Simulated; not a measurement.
# As2Mn2Yb, LDA: a self-consistent calculation at fixed positions

Program: an electronic-structure code (development build), plane waves with its own PAW datasets. The cell is disordered. It was generated, and needn't be a real material.

## Input

Lengths are in Å, energies in eV and positions fractional. Keys for the starting density, mixing and convergence are left out.

```yaml
crystal:
  lattice:
    - [3.984064, 0.871577, -0.205014]
    - [0.032515, 5.581905, -0.029309]
    - [-0.630539, -0.383628, 5.555409]
  atoms:
    - { symbol: As, position: [0.825663, 0.165717, 0.291377] }
    - { symbol: As, position: [0.333928, 0.958661, 0.066938] }
    - { symbol: Mn, position: [0.511826, 0.290103, 0.828298] }
    - { symbol: Mn, position: [0.832067, 0.695448, 0.825009] }
    - { symbol: Yb, position: [0.197213, 0.588323, 0.365184] }
kpoints:
  mp_grid: { grid: [5, 4, 3], shift: [0.5, 0.0, 0.5] }
magnetization:
  spin_polarized: false
scf:
  occupations: { method: fermi_dirac }
  lower_state_search: "off"
hamiltonian:
  pseudopotentials: { kind: paw }
  xc: lda
basis:
  ecutwfc: 420
```

## Result

- Free energy: -30784.3992 eV per cell, -6156.8798 eV per atom (its zero depends on the PAW datasets)
- Energy extrapolated to zero smearing: -30784.1424 eV per cell
- Valence electrons: 84
- k-points at the start of the run: 31
- Spin: not polarised

Electrons near each atom are the smooth valence density's integral over a sphere (radii in Å: As 1.40, Mn 1.40, Yb 1.40). The spheres may overlap, only waves up to 11 Å⁻¹ are summed, and the values aren't ionic charges.

| Atom | Electrons |
|---|---|
| As 1 | 13.91 |
| As 2 | 13.96 |
| Mn 3 | 13.97 |
| Mn 4 | 13.99 |
| Yb 5 | 21.98 |

Long-wave Fourier components of the smooth valence density, as its integral over the cell times exp(-iG·r), in electrons:

| h k l | d, Å | Re | Im |
|---|---|---|---|
| 0 0 1 | 5.515 | 7.03 | -10.1 |
| 0 1 0 | 5.442 | -6.33 | 2.71 |
| 0 1 -1 | 3.949 | 16.9 | 3.00 |
| 1 0 0 | 3.931 | -0.41 | -6.18 |
| 0 1 1 | 3.803 | 14.9 | -6.02 |
| 1 1 0 | 3.562 | 4.57 | 20.1 |
| 1 0 -1 | 3.479 | 3.51 | 16.6 |
| 1 1 -1 | 3.258 | -9.25 | 3.57 |
| 1 0 1 | 2.981 | -27.0 | -6.39 |
| 1 -1 0 | 2.910 | -16.3 | -6.11 |
| 1 1 1 | 2.782 | -11.5 | -30.1 |
| 0 0 2 | 2.757 | -14.9 | 29.2 |
| 0 2 0 | 2.721 | -5.48 | -18.8 |
| 1 -1 -1 | 2.687 | -20.2 | -45.8 |

This state isn't known to be the ground state.
